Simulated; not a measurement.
# SmZn, a composed functional: a self-consistent calculation at fixed positions

Program: an electronic-structure code (development build), plane waves with its own PAW datasets. The cell is a known structure type with other elements put in, at an estimated volume. It was generated, and needn't be a real material.

## Input

Lengths are in Å, energies in eV and positions fractional. Keys for the starting density, mixing and convergence are left out.

```yaml
crystal:
  lattice:
    - [3.605627, 0.0, 0.0]
    - [0.0, 3.605627, 0.0]
    - [0.0, 0.0, 3.605627]
  atoms:
    - { symbol: Sm, position: [0.5, 0.5, 0.5] }
    - { symbol: Zn, position: [0.0, 0.0, 0.0] }
kpoints:
  mp_grid: { grid: [5, 5, 5], shift: [0.0, 0.0, 0.0] }
magnetization:
  spin_polarized: false
scf:
  occupations: { method: cold, width: 0.0458 }
hamiltonian:
  pseudopotentials: { kind: paw }
  xc: { exchange: r2scan, correlation: pbe }
basis:
  ecutwfc: 500
```

## Result

- Free energy: -11577.6789 eV per cell, -5788.8395 eV per atom (its zero depends on the PAW datasets)
- Energy extrapolated to zero smearing: -11577.6809 eV per cell
- Valence electrons: 28
- k-points at the start of the run: 63 (the crystal's symmetry wasn't imposed)
- Spin: not polarised

Electrons near each atom are the smooth valence density's integral over a sphere (radii in Å: Sm 1.40, Zn 1.40). The spheres may overlap, only waves up to 11 Å⁻¹ are summed, and the values aren't ionic charges.

| Atom | Electrons |
|---|---|
| Sm 1 | 13.80 |
| Zn 2 | 11.21 |

Long-wave Fourier components of the smooth valence density, as its integral over the cell times exp(-iG·r), in electrons:

| h k l | d, Å | Re | Im |
|---|---|---|---|
| 0 0 1 | 3.606 | -0.82 | 0.00 |
| 0 1 0 | 3.606 | -0.83 | 0.00 |
| 1 0 0 | 3.606 | -0.83 | 0.00 |
| 0 1 1 | 2.550 | 14.9 | 0.00 |
| 0 1 -1 | 2.550 | 14.9 | 0.00 |
| 1 0 1 | 2.550 | 14.9 | 0.00 |
| 1 0 -1 | 2.550 | 14.9 | 0.00 |
| 1 1 0 | 2.550 | 14.9 | 0.00 |
| 1 -1 0 | 2.550 | 14.9 | 0.00 |
| 1 1 1 | 2.082 | 0.90 | 0.00 |
| 1 1 -1 | 2.082 | 0.90 | 0.00 |
| 1 -1 1 | 2.082 | 0.87 | 0.00 |
| 1 -1 -1 | 2.082 | 0.90 | 0.00 |
| 0 0 2 | 1.803 | 10.0 | 0.00 |

This state isn't known to be the ground state.
